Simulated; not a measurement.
# Li2PbSiS4, PBE: a self-consistent calculation at fixed positions

Program: an electronic-structure code (development build), plane waves with its own PAW datasets. The cell is strained, with displaced atoms. It was generated, and needn't be a real material.

## Input

Lengths are in Å, energies in eV and positions fractional. Keys for the starting density, mixing and convergence are left out.

```yaml
crystal:
  lattice:
    - [-3.255339, 3.251249, 3.904406]
    - [3.261787, -3.230767, 3.892679]
    - [3.255071, 3.230499, -3.887291]
  atoms:
    - { symbol: Li, position: [0.740445, 0.243096, 0.46895] }
    - { symbol: Li, position: [0.252229, 0.763341, 0.51045] }
    - { symbol: Pb, position: [0.517422, 0.497817, 0.019491] }
    - { symbol: Si, position: [0.988707, 0.993669, 0.987866] }
    - { symbol: S, position: [0.351913, 0.36369, 0.383905] }
    - { symbol: S, position: [0.644762, 0.039815, 0.017068] }
    - { symbol: S, position: [0.937242, 0.951486, 0.634186] }
    - { symbol: S, position: [0.050808, 0.635714, 0.025741] }
kpoints:
  mp_grid: { grid: [4, 4, 4], shift: [0.0, 0.0, 0.5] }
magnetization:
  spin_polarized: false
scf:
  occupations: { method: fermi_dirac }
  lower_state_search: "off"
hamiltonian:
  pseudopotentials: { kind: paw }
  xc: pbe
basis:
  ecutwfc: 420
```

## Result

- Free energy: -16566.5971 eV per cell, -2070.8246 eV per atom (its zero depends on the PAW datasets)
- Energy extrapolated to zero smearing: -16566.5971 eV per cell
- Valence electrons: 48
- k-points at the start of the run: 32
- Spin: not polarised

Electrons near each atom are the smooth valence density's integral over a sphere (radii in Å: Li 1.40, Pb 1.40, Si 1.40, S 1.32). The spheres may overlap, only waves up to 11 Å⁻¹ are summed, and the values aren't ionic charges.

| Atom | Electrons |
|---|---|
| Li 1 | 2.87 |
| Li 2 | 2.84 |
| Pb 3 | 11.77 |
| Si 4 | 4.03 |
| S 5 | 5.35 |
| S 6 | 5.42 |
| S 7 | 5.61 |
| S 8 | 5.31 |

Long-wave Fourier components of the smooth valence density, as its integral over the cell times exp(-iG·r), in electrons:

| h k l | d, Å | Re | Im |
|---|---|---|---|
| 0 1 0 | 5.004 | -5.25 | 0.17 |
| 1 0 0 | 4.997 | -5.42 | 1.57 |
| 1 0 -1 | 4.996 | -4.37 | -0.96 |
| 0 1 -1 | 4.971 | -4.23 | -2.86 |
| 1 -1 0 | 4.596 | 9.24 | -0.24 |
| 0 0 1 | 4.595 | 10.3 | -2.20 |
| 1 1 -1 | 3.898 | 0.93 | -0.04 |
| 1 -1 -1 | 3.258 | 3.91 | -1.14 |
| 1 -1 1 | 3.241 | 3.47 | -0.44 |
| 1 1 0 | 2.980 | 11.5 | 8.57 |
| 2 0 -1 | 2.977 | 13.0 | -9.56 |
| 0 2 -1 | 2.969 | 12.7 | -7.76 |
| 1 1 -2 | 2.966 | 9.07 | 7.24 |
| 0 1 1 | 2.731 | -7.73 | 5.35 |

This state isn't known to be the ground state.
